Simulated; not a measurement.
# Cl4, a composed functional: a self-consistent calculation at fixed positions

Program: an electronic-structure code (development build), plane waves with its own PAW datasets. The cell is disordered. It was generated, and needn't be a real material.

## Input

Lengths are in Å, energies in eV and positions fractional. Keys for the starting density, mixing and convergence are left out.

```yaml
crystal:
  lattice:
    - [4.628697, -0.11033, 0.079123]
    - [0.125879, 4.798614, 0.889977]
    - [0.190951, -0.047479, 5.288645]
  atoms:
    - { symbol: Cl, position: [0.286638, 0.203018, 0.283358] }
    - { symbol: Cl, position: [0.777975, 0.184568, 0.702221] }
    - { symbol: Cl, position: [0.276466, 0.620197, 0.695392] }
    - { symbol: Cl, position: [0.793029, 0.634541, 0.131464] }
kpoints:
  mp_grid: { grid: [4, 4, 4], shift: [0.0, 0.5, 0.5] }
magnetization:
  spin_polarized: false
scf:
  occupations: { method: cold, width: 0.2484 }
  lower_state_search: "off"
hamiltonian:
  pseudopotentials: { kind: paw }
  xc: { exchange: r2scan, correlation: pbesol }
basis:
  ecutwfc: 500
```

## Result

- Free energy: -4341.5465 eV per cell, -1085.3866 eV per atom (its zero depends on the PAW datasets)
- Energy extrapolated to zero smearing: -4341.5406 eV per cell
- Valence electrons: 28
- k-points at the start of the run: 32
- Spin: not polarised

Electrons near each atom are the smooth valence density's integral over a sphere (radii in Å: Cl 1.28). The spheres may overlap, only waves up to 11 Å⁻¹ are summed, and the values aren't ionic charges.

| Atom | Electrons |
|---|---|
| Cl 1 | 5.83 |
| Cl 2 | 5.83 |
| Cl 3 | 5.83 |
| Cl 4 | 5.83 |

Long-wave Fourier components of the smooth valence density, as its integral over the cell times exp(-iG·r), in electrons:

| h k l | d, Å | Re | Im |
|---|---|---|---|
| 0 0 1 | 5.204 | -0.88 | 1.00 |
| 0 1 0 | 4.807 | -3.69 | -2.30 |
| 1 0 0 | 4.624 | 0.25 | -0.05 |
| 0 1 1 | 3.885 | -2.42 | 2.87 |
| 1 0 1 | 3.552 | -0.11 | 3.86 |
| 1 0 -1 | 3.369 | 1.90 | 3.39 |
| 1 -1 0 | 3.339 | 0.07 | 0.18 |
| 1 1 0 | 3.326 | -0.51 | 1.28 |
| 0 1 -1 | 3.259 | -0.90 | 3.20 |
| 1 1 1 | 3.029 | -7.23 | 9.36 |
| 1 -1 -1 | 2.922 | 9.87 | 5.37 |
| 1 -1 1 | 2.710 | -5.17 | -9.99 |
| 1 1 -1 | 2.620 | 0.59 | -10.6 |
| 0 0 2 | 2.602 | -6.84 | -4.72 |

This state isn't known to be the ground state.
